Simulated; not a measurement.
# MnBi2Te4, PBE with spin-orbit coupling: a self-consistent calculation at fixed positions

Program: an electronic-structure code (development build), plane waves with its own PAW datasets. The cell is strained, with displaced atoms. It was generated, and needn't be a real material.

## Input

Lengths are in Å, energies in eV and positions fractional. Keys for the starting density, mixing and convergence are left out.

```yaml
crystal:
  lattice:
    - [2.101456, 3.708303, 0.02104]
    - [-2.196602, 3.763236, -0.012838]
    - [0.138318, -2.475612, 13.707906]
  atoms:
    - { symbol: Mn, position: [0.853005, 0.15939, 0.988609] }
    - { symbol: Bi, position: [0.459063, 0.413965, 0.272007] }
    - { symbol: Bi, position: [0.595977, 0.613437, 0.72645] }
    - { symbol: Te, position: [0.271728, 0.00245, 0.401602] }
    - { symbol: Te, position: [0.88061, 0.86868, 0.584547] }
    - { symbol: Te, position: [0.348971, 0.29192, 0.858835] }
    - { symbol: Te, position: [0.708296, 0.720674, 0.107225] }
kpoints:
  mp_grid: { grid: [5, 5, 2], shift: [0.5, 0.5, 0.5] }
magnetization:
  noncollinear: true
  spin_orbit: true
scf:
  occupations: { method: fermi_dirac }
hamiltonian:
  pseudopotentials: { kind: paw_fr }
  xc: pbe
basis:
  ecutwfc: 420
```

## Result

- Free energy: -56704.2509 eV per cell, -8100.6073 eV per atom (its zero depends on the PAW datasets)
- Energy extrapolated to zero smearing: -56704.0887 eV per cell
- Valence electrons: 109
- k-points at the start of the run: 25
- Spin: spinor wavefunctions, with every site's spin moment under 0.01 μB

Electrons near each atom are the smooth valence density's integral over a sphere (radii in Å: Mn 1.40, Bi 1.40, Te 1.40). The spheres may overlap, only waves up to 11 Å⁻¹ are summed, and the values aren't ionic charges.

| Atom | Electrons |
|---|---|
| Mn 1 | 14.17 |
| Bi 2 | 12.82 |
| Bi 3 | 12.80 |
| Te 4 | 14.07 |
| Te 5 | 14.01 |
| Te 6 | 14.15 |
| Te 7 | 14.05 |

Long-wave Fourier components of the smooth valence density, as its integral over the cell times exp(-iG·r), in electrons:

| h k l | d, Å | Re | Im |
|---|---|---|---|
| 0 0 1 | 13.709 | 6.43 | 2.24 |
| 0 0 2 | 6.855 | 0.71 | 2.74 |
| 0 0 3 | 4.570 | 8.85 | -2.09 |
| 0 1 0 | 3.746 | 4.30 | -0.39 |
| 1 1 -1 | 3.719 | 4.93 | 2.24 |
| 0 1 -1 | 3.713 | -10.9 | -13.0 |
| 1 1 0 | 3.676 | 2.05 | 0.60 |
| 1 0 0 | 3.674 | -12.8 | 10.6 |
| 1 0 -1 | 3.617 | 2.26 | 10.2 |
| 0 1 1 | 3.522 | -9.53 | -16.8 |
| 1 1 -2 | 3.508 | -0.95 | -3.59 |
| 1 0 1 | 3.484 | -7.28 | 16.9 |
| 0 1 -2 | 3.441 | -4.34 | -6.20 |
| 0 0 4 | 3.427 | -6.97 | -7.63 |

A later search on this cell and these settings reached a state 279 meV per atom lower, so the state above isn't the ground state.
